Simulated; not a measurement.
# Tl3TbBRh3Dy, r2SCAN: a self-consistent calculation at fixed positions

Program: an electronic-structure code (development build), plane waves with its own PAW datasets. The cell is a stack of two films. It was generated, and needn't be a real material.

## Input

Lengths are in Å, energies in eV and positions fractional. Keys for the starting density, mixing and convergence are left out.

```yaml
crystal:
  lattice:
    - [4.405426, -0.018515, 0.012246]
    - [0.026184, -6.260544, -0.021495]
    - [0.019193, 0.023823, 6.901656]
  atoms:
    - { symbol: Tl, position: [0.423557, 0.056528, 0.137846] }
    - { symbol: Tl, position: [0.864005, 0.325794, 0.406465] }
    - { symbol: Tl, position: [0.355214, 0.562212, 0.156382] }
    - { symbol: Tb, position: [0.886594, 0.837127, 0.378121] }
    - { symbol: B, position: [0.340319, 0.756624, 0.887733] }
    - { symbol: Rh, position: [0.771029, 0.792274, 0.900124] }
    - { symbol: Rh, position: [0.278913, 0.020555, 0.701718] }
    - { symbol: Rh, position: [0.31201, 0.498807, 0.712214] }
    - { symbol: Dy, position: [0.794247, 0.253837, 0.889262] }
kpoints:
  mp_grid: { grid: [4, 3, 3], shift: [0.5, 0.5, 0.0] }
magnetization:
  spin_polarized: false
scf:
  occupations: { method: cold, width: 0.0394 }
hamiltonian:
  pseudopotentials: { kind: paw }
  xc: r2scan
basis:
  ecutwfc: 500
```

## Result

- Free energy: -74342.7190 eV per cell, -8260.3021 eV per atom (its zero depends on the PAW datasets)
- Energy extrapolated to zero smearing: -74342.7170 eV per cell
- Valence electrons: 132
- k-points at the start of the run: 18
- Spin: not polarised

Electrons near each atom are the smooth valence density's integral over a sphere (radii in Å: Tl 1.40, Tb 1.40, B 1.15, Rh 1.40, Dy 1.40). The spheres may overlap, only waves up to 11 Å⁻¹ are summed, and the values aren't ionic charges.

| Atom | Electrons |
|---|---|
| Tl 1 | 11.56 |
| Tl 2 | 11.35 |
| Tl 3 | 11.52 |
| Tb 4 | 16.77 |
| B 5 | 3.28 |
| Rh 6 | 16.41 |
| Rh 7 | 16.21 |
| Rh 8 | 16.21 |
| Dy 9 | 17.94 |

Long-wave Fourier components of the smooth valence density, as its integral over the cell times exp(-iG·r), in electrons:

| h k l | d, Å | Re | Im |
|---|---|---|---|
| 0 0 1 | 6.902 | 12.0 | 16.1 |
| 0 1 0 | 6.260 | 7.24 | 2.16 |
| 0 1 -1 | 4.653 | -6.34 | -0.49 |
| 0 1 1 | 4.621 | 8.22 | -2.05 |
| 1 0 0 | 4.405 | 0.32 | 5.58 |
| 1 0 1 | 3.723 | -5.36 | 4.20 |
| 1 0 -1 | 3.704 | -23.0 | 12.1 |
| 1 1 0 | 3.617 | 4.35 | 7.64 |
| 1 -1 0 | 3.588 | 2.25 | 4.94 |
| 0 0 2 | 3.451 | -15.0 | 19.3 |
| 1 1 1 | 3.204 | 7.51 | 2.94 |
| 1 1 -1 | 3.203 | -7.41 | -4.36 |
| 1 -1 1 | 3.195 | -9.62 | 6.29 |
| 1 -1 -1 | 3.173 | -4.13 | 7.48 |

This state isn't known to be the ground state.
